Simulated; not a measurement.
# Na4Zr2Se6S, r2SCAN: a self-consistent calculation at fixed positions

Program: an electronic-structure code (development build), plane waves with its own PAW datasets. The cell is a crystal's, with a point defect. It was generated, and needn't be a real material.

## Input

Lengths are in Å, energies in eV and positions fractional. Keys for the starting density, mixing and convergence are left out.

```yaml
crystal:
  lattice:
    - [7.073862, 0.022814, -0.026644]
    - [3.517148, -6.111169, -0.018758]
    - [2.416609, 0.00149, -7.054241]
  atoms:
    - { symbol: Na, position: [0.016748, 0.962669, 0.012425] }
    - { symbol: Na, position: [0.157912, 0.697004, 0.493644] }
    - { symbol: Na, position: [0.805236, 0.344359, 0.501008] }
    - { symbol: Zr, position: [0.678529, 0.671171, 0.013086] }
    - { symbol: Zr, position: [0.336614, 0.287241, 0.002699] }
    - { symbol: Na, position: [0.486083, 0.044697, 0.503817] }
    - { symbol: Se, position: [0.923954, 0.661002, 0.254529] }
    - { symbol: Se, position: [0.40061, 0.657722, 0.782875] }
    - { symbol: Se, position: [0.087777, 0.382975, 0.756448] }
    - { symbol: Se, position: [0.528126, 0.372846, 0.191758] }
    - { symbol: Se, position: [0.266406, 0.045278, 0.250292] }
    - { symbol: Se, position: [0.685791, 0.026627, 0.804953] }
    - { symbol: S, position: [0.85344, 0.343235, 0.160507] }
kpoints:
  mp_grid: { grid: [3, 3, 3], shift: [0.0, 0.0, 0.0] }
magnetization:
  spin_polarized: false
scf:
  occupations: { method: fermi_dirac, width: 0.0345 }
  lower_state_search: "off"
hamiltonian:
  pseudopotentials: { kind: paw }
  xc: r2scan
total_charge: 1
basis:
  ecutwfc: 500
```

## Result

- Free energy: -48139.7968 eV per cell, -3703.0613 eV per atom (its zero depends on the PAW datasets)
- Energy extrapolated to zero smearing: -48139.7762 eV per cell
- Valence electrons: 161
- k-points at the start of the run: 14
- Spin: not polarised

Electrons near each atom are the smooth valence density's integral over a sphere (radii in Å: Na 1.40, Zr 1.40, Se 1.40, S 1.32). The spheres may overlap, only waves up to 11 Å⁻¹ are summed, and the values aren't ionic charges.

| Atom | Electrons |
|---|---|
| Na 1 | 8.35 |
| Na 2 | 8.23 |
| Na 3 | 8.31 |
| Zr 4 | 9.87 |
| Zr 5 | 10.11 |
| Na 6 | 8.22 |
| Se 7 | 15.02 |
| Se 8 | 14.97 |
| Se 9 | 15.03 |
| Se 10 | 15.31 |
| Se 11 | 15.21 |
| Se 12 | 15.24 |
| S 13 | 5.65 |

Long-wave Fourier components of the smooth valence density, as its integral over the cell times exp(-iG·r), in electrons:

| h k l | d, Å | Re | Im |
|---|---|---|---|
| 0 0 1 | 7.045 | 20.0 | -6.08 |
| 0 1 0 | 6.122 | -9.34 | -6.41 |
| 1 0 0 | 5.883 | -6.91 | -4.45 |
| 1 1 0 | 5.850 | -11.2 | 5.38 |
| 1 0 1 | 5.333 | -6.11 | -1.10 |
| 1 1 1 | 5.314 | -6.81 | 3.85 |
| 0 1 1 | 4.625 | -4.03 | -2.10 |
| 0 1 -1 | 4.617 | 2.40 | -2.42 |
| 1 0 -1 | 3.987 | -7.00 | 8.68 |
| 1 1 -1 | 3.974 | 7.78 | 1.61 |
| 0 0 2 | 3.522 | -24.9 | 0.98 |
| 1 0 2 | 3.498 | 1.58 | 8.24 |
| 2 1 1 | 3.495 | -2.39 | -8.26 |
| 1 1 2 | 3.494 | 5.41 | -6.13 |

This state isn't known to be the ground state.
